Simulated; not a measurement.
# Ru3Mo, a composed functional: a self-consistent calculation at fixed positions

Program: an electronic-structure code (development build), plane waves with its own PAW datasets. The cell is a known structure type with other elements put in, then strained and with its atoms displaced. It was generated, and needn't be a real material.

## Input

Lengths are in Å, energies in eV and positions fractional. Keys for the starting density, mixing and convergence are left out.

```yaml
crystal:
  lattice:
    - [-0.002048, 3.767574, 0.001127]
    - [3.762918, -0.002048, -0.00113]
    - [1.881587, 1.881613, -3.836637]
  atoms:
    - { symbol: Ru, position: [0.745754, 0.215561, 0.487277], spin: 2.0 }
    - { symbol: Ru, position: [0.252399, 0.789105, 0.489004], spin: 2.0 }
    - { symbol: Ru, position: [0.501094, 0.49626, 0.013867], spin: 2.0 }
    - { symbol: Mo, position: [0.989009, 0.98755, 0.994002], spin: 2.0 }
kpoints:
  mp_grid: { grid: [3, 3, 3], shift: [0, 0, 0] }
magnetization:
  spin_polarized: true
scf:
  occupations: { method: gaussian, width: 0.0822 }
hamiltonian:
  pseudopotentials: { kind: paw }
  xc:
    exchange: pbe
    correlation: pbe
    exx: { coeff: 0.15, omega: 0.146 }
basis:
  ecutwfc: 420
```

## Result

The hybrid ran on the mesh above. Its free energy and density were then corrected to a 5×5×5 mesh, by adding the change that a PBE run showed between the two meshes.

- Free energy: -22595.5463 eV per cell, -5648.8866 eV per atom (its zero depends on the PAW datasets)
- Valence electrons: 62
- k-points at the start of the run: 14
- Spin: collinear
- Total spin moment of the cell: about -0.1 μB

Electrons near each atom are the smooth valence density's integral over a sphere (radii in Å: Ru 1.40, Mo 1.40). The spheres may overlap, only waves up to 11 Å⁻¹ are summed, and the values aren't ionic charges. The spin moments are the program's own, from other spheres that don't overlap.

| Atom | Electrons | Spin moment, μB |
|---|---|---|
| Ru 1 | 15.64 | -0.01 |
| Ru 2 | 15.64 | -0.03 |
| Ru 3 | 15.58 | 0.00 |
| Mo 4 | 13.00 | -0.01 |

Long-wave Fourier components of the smooth valence density, as its integral over the cell times exp(-iG·r), in electrons:

| h k l | d, Å | Re | Im |
|---|---|---|---|
| 0 0 1 | 3.837 | -2.08 | -2.40 |
| 1 0 0 | 3.383 | -2.51 | 0.69 |
| 1 0 1 | 3.381 | -1.48 | 1.98 |
| 0 1 1 | 3.379 | -7.08 | 1.38 |
| 0 1 0 | 3.378 | 2.85 | 0.37 |
| 1 -1 0 | 2.664 | -1.48 | -0.67 |
| 1 1 1 | 2.661 | -1.38 | -0.45 |
| 1 -1 -1 | 2.189 | 24.5 | -0.56 |
| 1 -1 1 | 2.187 | 24.5 | 0.59 |
| 1 1 2 | 2.187 | 24.0 | 1.85 |
| 1 1 0 | 2.187 | 24.3 | 0.73 |
| 1 0 -1 | 2.117 | -1.34 | -0.34 |
| 0 1 2 | 2.116 | 1.48 | 2.10 |
| 1 0 2 | 2.116 | -1.89 | 1.78 |

This state isn't known to be the ground state.
